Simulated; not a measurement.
# Lu2Cl4Si2Li, PBEsol: a self-consistent calculation at fixed positions

Program: an electronic-structure code (development build), plane waves with its own PAW datasets. The cell is a known structure type with other elements put in, at an estimated volume. It was generated, and needn't be a real material.

## Input

Lengths are in Å, energies in eV and positions fractional. Keys for the starting density, mixing and convergence are left out.

```yaml
crystal:
  lattice:
    - [4.266448, 0.0, 0.0]
    - [2.133224, -10.839199, 0.0]
    - [0.0, 0.0, -4.497151]
  atoms:
    - { symbol: Lu, position: [0.16537, 0.66926, 0.0] }
    - { symbol: Lu, position: [0.83463, 0.33074, 0.0] }
    - { symbol: Cl, position: [0.05651, 0.88698, 0.5] }
    - { symbol: Cl, position: [0.94349, 0.11302, 0.5] }
    - { symbol: Cl, position: [0.4433, 0.1134, 0.0] }
    - { symbol: Cl, position: [0.5567, 0.8866, 0.0] }
    - { symbol: Si, position: [0.28647, 0.42706, 0.5] }
    - { symbol: Si, position: [0.71353, 0.57294, 0.5] }
    - { symbol: Li, position: [0.0, 0.0, 0.0] }
kpoints:
  mp_grid: { grid: [4, 2, 4], shift: [0.5, 0.0, 0.5] }
magnetization:
  spin_polarized: false
scf:
  occupations: { method: fermi_dirac }
  lower_state_search: "off"
hamiltonian:
  pseudopotentials: { kind: paw }
  xc: pbesol
basis:
  ecutwfc: 420
```

## Result

- Free energy: -34917.7340 eV per cell, -3879.7482 eV per atom (its zero depends on the PAW datasets)
- Energy extrapolated to zero smearing: -34917.6857 eV per cell
- Valence electrons: 89
- k-points at the start of the run: 8
- Spin: not polarised

Electrons near each atom are the smooth valence density's integral over a sphere (radii in Å: Lu 1.40, Cl 1.28, Si 1.40, Li 1.40). The spheres may overlap, only waves up to 11 Å⁻¹ are summed, and the values aren't ionic charges.

| Atom | Electrons |
|---|---|
| Lu 1 | 22.52 |
| Lu 2 | 22.52 |
| Cl 3 | 6.17 |
| Cl 4 | 6.17 |
| Cl 5 | 6.19 |
| Cl 6 | 6.19 |
| Si 7 | 3.00 |
| Si 8 | 3.00 |
| Li 9 | 2.94 |

Long-wave Fourier components of the smooth valence density, as its integral over the cell times exp(-iG·r), in electrons:

| h k l | d, Å | Re | Im |
|---|---|---|---|
| 0 1 0 | 10.839 | -6.73 | 0.00 |
| 0 2 0 | 5.420 | -13.7 | 0.00 |
| 0 0 1 | 4.497 | 38.4 | 0.00 |
| 1 0 0 | 4.186 | 21.2 | 0.00 |
| 1 1 0 | 4.186 | 21.2 | 0.00 |
| 0 1 1 | 4.154 | -13.7 | 0.00 |
| 0 1 -1 | 4.154 | -13.7 | 0.00 |
| 1 2 0 | 3.674 | -33.5 | 0.00 |
| 1 -1 0 | 3.674 | -33.5 | 0.00 |
| 0 3 0 | 3.613 | 29.3 | 0.00 |
| 0 2 1 | 3.461 | -19.1 | 0.00 |
| 0 2 -1 | 3.461 | -19.1 | 0.00 |
| 1 0 1 | 3.064 | 6.41 | 0.00 |
| 1 0 -1 | 3.064 | 6.41 | 0.00 |

This state isn't known to be the ground state.
